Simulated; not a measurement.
# EuF2, PBE: a self-consistent calculation at fixed positions

Program: an electronic-structure code (development build), plane waves with its own PAW datasets. The cell matches entry 1010395 of the Crystallography Open Database, at 1.003 times its volume per atom.

## Input

Lengths are in Å, energies in eV and positions fractional. Keys for the starting density, mixing and convergence are left out.

```yaml
crystal:
  lattice:
    - [0.0, 2.900772, 2.900772]
    - [2.900772, 0.0, 2.900772]
    - [2.900772, 2.900772, 0.0]
  atoms:
    - { symbol: Eu, position: [0.0, 0.0, 0.0] }
    - { symbol: F, position: [0.25, 0.25, 0.25] }
    - { symbol: F, position: [0.75, 0.75, 0.75] }
kpoints:
  mp_grid: { grid: [5, 5, 5], shift: [0.0, 0.0, 0.0] }
magnetization:
  spin_polarized: false
scf:
  occupations: { method: fermi_dirac }
  lower_state_search: "off"
hamiltonian:
  pseudopotentials: { kind: paw }
  xc: pbe
basis:
  ecutwfc: 420
```

## Result

- Free energy: -10381.8787 eV per cell, -3460.6262 eV per atom (its zero depends on the PAW datasets)
- Energy extrapolated to zero smearing: -10381.4819 eV per cell
- Valence electrons: 31
- k-points at the start of the run: 10
- Spin: not polarised

Electrons near each atom are the smooth valence density's integral over a sphere (radii in Å: Eu 1.40, F 0.96). The spheres may overlap, only waves up to 11 Å⁻¹ are summed, and the values aren't ionic charges.

| Atom | Electrons |
|---|---|
| Eu 1 | 14.78 |
| F 2 | 6.71 |
| F 3 | 6.71 |

Long-wave Fourier components of the smooth valence density, as its integral over the cell times exp(-iG·r), in electrons:

| h k l | d, Å | Re | Im |
|---|---|---|---|
| 0 0 1 | 3.349 | 10.7 | 0.00 |
| 0 1 0 | 3.349 | 10.7 | 0.00 |
| 1 0 0 | 3.349 | 10.7 | 0.00 |
| 1 1 1 | 3.349 | 10.7 | 0.00 |
| 0 1 1 | 2.901 | -1.34 | 0.00 |
| 1 0 1 | 2.901 | -1.34 | 0.00 |
| 1 1 0 | 2.901 | -1.34 | 0.00 |
| 0 1 -1 | 2.051 | 14.5 | 0.00 |
| 1 0 -1 | 2.051 | 14.5 | 0.00 |
| 1 1 2 | 2.051 | 14.5 | 0.00 |
| 1 -1 0 | 2.051 | 14.5 | 0.00 |
| 1 2 1 | 2.051 | 14.5 | 0.00 |
| 2 1 1 | 2.051 | 14.5 | 0.00 |
| 0 1 2 | 1.749 | 4.72 | 0.00 |

This state isn't known to be the ground state.
